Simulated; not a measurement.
# Cm2Cl6, BLYP: a self-consistent calculation at fixed positions

Program: an electronic-structure code (development build), plane waves with its own PAW datasets. The cell matches entry 4031518 of the Crystallography Open Database, at 0.964 times its volume per atom.

## Input

Lengths are in Å, energies in eV and positions fractional. Keys for the starting density, mixing and convergence are left out.

```yaml
crystal:
  lattice:
    - [7.28380588, 0.0, 0.0]
    - [-3.64190294, 6.3079598, 0.0]
    - [0.0, 0.0, 4.13364354]
  atoms:
    - { symbol: Cm, position: [0.3333, 0.6667, 0.25] }
    - { symbol: Cm, position: [0.6666, 0.3333, 0.75] }
    - { symbol: Cl, position: [0.3882, 0.3018, 0.25] }
    - { symbol: Cl, position: [0.0864, 0.3882, 0.75] }
    - { symbol: Cl, position: [0.6982, 0.0864, 0.25] }
    - { symbol: Cl, position: [0.6118, 0.6982, 0.75] }
    - { symbol: Cl, position: [0.9136, 0.6118, 0.25] }
    - { symbol: Cl, position: [0.3018, 0.9136, 0.75] }
kpoints:
  mp_grid: { grid: [3, 3, 4], shift: [0.0, 0.0, 0.5] }
magnetization:
  spin_polarized: false
scf:
  occupations: { method: fermi_dirac }
  lower_state_search: "off"
hamiltonian:
  pseudopotentials: { kind: paw }
  xc: blyp
basis:
  ecutwfc: 420
```

## Result

- Free energy: -38972.1256 eV per cell, -4871.5157 eV per atom (its zero depends on the PAW datasets)
- Energy extrapolated to zero smearing: -38971.4893 eV per cell
- Valence electrons: 78
- k-points at the start of the run: 10
- Spin: not polarised

Electrons near each atom are the smooth valence density's integral over a sphere (radii in Å: Cm 1.40, Cl 1.28). The spheres may overlap, only waves up to 11 Å⁻¹ are summed, and the values aren't ionic charges.

| Atom | Electrons |
|---|---|
| Cm 1 | 15.34 |
| Cm 2 | 15.34 |
| Cl 3 | 6.27 |
| Cl 4 | 6.27 |
| Cl 5 | 6.27 |
| Cl 6 | 6.27 |
| Cl 7 | 6.27 |
| Cl 8 | 6.27 |

Long-wave Fourier components of the smooth valence density, as its integral over the cell times exp(-iG·r), in electrons:

| h k l | d, Å | Re | Im |
|---|---|---|---|
| 1 0 0 | 6.308 | -17.7 | 0.00 |
| 1 -1 0 | 6.308 | -17.7 | 0.00 |
| 0 1 0 | 6.308 | -17.7 | 0.00 |
| 2 -1 0 | 3.642 | 12.7 | 0.01 |
| 1 1 0 | 3.642 | 12.7 | 0.01 |
| 1 -2 0 | 3.642 | 12.7 | 0.01 |
| 1 0 1 | 3.457 | -11.9 | -0.01 |
| 1 0 -1 | 3.457 | 11.9 | 0.01 |
| 1 -1 1 | 3.457 | 11.9 | 0.01 |
| 1 -1 -1 | 3.457 | -11.9 | -0.01 |
| 0 1 1 | 3.457 | 12.0 | 0.00 |
| 0 1 -1 | 3.457 | -12.0 | 0.00 |
| 2 0 0 | 3.154 | -11.2 | -0.01 |
| 2 -2 0 | 3.154 | -11.2 | -0.01 |

This state isn't known to be the ground state.
